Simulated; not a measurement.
# NiFe, r2SCAN: a self-consistent calculation at fixed positions

Program: an electronic-structure code (development build), plane waves with its own PAW datasets. The cell is a known structure type with other elements put in, at an estimated volume. It was generated, and needn't be a real material.

## Input

Lengths are in Å, energies in eV and positions fractional. Keys for the starting density, mixing and convergence are left out.

```yaml
crystal:
  lattice:
    - [2.842729, 0.0, 0.0]
    - [0.0, 2.842729, 0.0]
    - [0.0, 0.0, 2.842729]
  atoms:
    - { symbol: Ni, position: [0.0, 0.0, 0.0] }
    - { symbol: Fe, position: [0.5, 0.5, 0.5] }
kpoints:
  mp_grid: { grid: [6, 6, 6], shift: [0.5, 0.5, 0.5] }
magnetization:
  spin_polarized: false
scf:
  occupations: { method: cold, width: 0.0627 }
  lower_state_search: "off"
hamiltonian:
  pseudopotentials: { kind: paw }
  xc: r2scan
basis:
  ecutwfc: 500
```

## Result

- Free energy: -10329.5761 eV per cell, -5164.7880 eV per atom (its zero depends on the PAW datasets)
- Energy extrapolated to zero smearing: -10329.5786 eV per cell
- Valence electrons: 34
- k-points at the start of the run: 10
- Spin: not polarised

Electrons near each atom are the smooth valence density's integral over a sphere (radii in Å: Ni 1.38, Fe 1.40). The spheres may overlap, only waves up to 11 Å⁻¹ are summed, and the values aren't ionic charges.

| Atom | Electrons |
|---|---|
| Ni 1 | 17.82 |
| Fe 2 | 15.84 |

Long-wave Fourier components of the smooth valence density, as the integral over the cell of the density times exp(-iG·r), in electrons:

| h k l | d, Å | Re | Im |
|---|---|---|---|
| 0 0 1 | 2.843 | 2.18 | 0.00 |
| 0 1 0 | 2.843 | 2.18 | 0.00 |
| 1 0 0 | 2.843 | 2.18 | 0.00 |
| 0 1 1 | 2.010 | 18.9 | 0.00 |
| 0 1 -1 | 2.010 | 18.9 | 0.00 |
| 1 0 1 | 2.010 | 18.9 | 0.00 |
| 1 0 -1 | 2.010 | 18.9 | 0.00 |
| 1 1 0 | 2.010 | 18.9 | 0.00 |
| 1 -1 0 | 2.010 | 18.9 | 0.00 |
| 1 1 1 | 1.641 | 1.96 | 0.00 |
| 1 1 -1 | 1.641 | 1.96 | 0.00 |
| 1 -1 1 | 1.641 | 1.96 | 0.00 |
| 1 -1 -1 | 1.641 | 1.96 | 0.00 |
| 0 0 2 | 1.421 | 12.8 | 0.00 |

This state isn't known to be the ground state. Spin polarisation was switched off, and a magnetic state may lie much lower.
